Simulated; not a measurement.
# SnPd2Tb, PBE: a self-consistent calculation at fixed positions

Program: an electronic-structure code (development build), plane waves with its own PAW datasets. The cell is strained, with displaced atoms. It was generated, and needn't be a real material.

## Input

Lengths are in Å, energies in eV and positions fractional. Keys for the starting density, mixing and convergence are left out.

```yaml
crystal:
  lattice:
    - [-0.007551, 3.494749, 3.416784]
    - [3.504026, -0.002882, 3.412115]
    - [3.477935, 3.46399, 0.023209]
  atoms:
    - { symbol: Sn, position: [0.023721, 0.95264, 0.01334] }
    - { symbol: Pd, position: [0.258746, 0.221651, 0.266259] }
    - { symbol: Pd, position: [0.751389, 0.751511, 0.753954] }
    - { symbol: Tb, position: [0.495299, 0.487085, 0.514064] }
kpoints:
  mp_grid: { grid: [5, 5, 5], shift: [0.0, 0.5, 0.0] }
magnetization:
  spin_polarized: false
scf:
  occupations: { method: fermi_dirac }
  lower_state_search: "off"
hamiltonian:
  pseudopotentials: { kind: paw }
  xc: pbe
basis:
  ecutwfc: 420
```

## Result

- Free energy: -29911.6187 eV per cell, -7477.9047 eV per atom (its zero depends on the PAW datasets)
- Energy extrapolated to zero smearing: -29911.1734 eV per cell
- Valence electrons: 69
- k-points at the start of the run: 63
- Spin: not polarised

Electrons near each atom are the smooth valence density's integral over a sphere (radii in Å: Sn 1.40, Pd 1.40, Tb 1.40). The spheres may overlap, only waves up to 11 Å⁻¹ are summed, and the values aren't ionic charges.

| Atom | Electrons |
|---|---|
| Sn 1 | 12.22 |
| Pd 2 | 17.23 |
| Pd 3 | 17.23 |
| Tb 4 | 16.91 |

Long-wave Fourier components of the smooth valence density, as its integral over the cell times exp(-iG·r), in electrons:

| h k l | d, Å | Re | Im |
|---|---|---|---|
| 1 0 0 | 4.010 | -4.71 | -1.88 |
| 0 1 0 | 4.003 | -1.73 | 2.02 |
| 1 1 1 | 3.999 | -4.87 | 0.34 |
| 0 0 1 | 3.963 | -5.00 | 0.46 |
| 0 1 1 | 3.495 | -4.05 | 1.32 |
| 1 0 1 | 3.481 | -3.98 | -0.41 |
| 1 1 0 | 3.403 | -3.93 | 1.41 |
| 1 -1 0 | 2.478 | 35.1 | -5.65 |
| 1 1 2 | 2.454 | 35.6 | -2.21 |
| 1 2 1 | 2.445 | 34.9 | 4.74 |
| 2 1 1 | 2.443 | 35.5 | -0.88 |
| 1 0 -1 | 2.431 | 35.3 | 1.32 |
| 0 1 -1 | 2.423 | 34.2 | 6.84 |
| 0 2 1 | 2.108 | -5.73 | 1.89 |

This state isn't known to be the ground state.
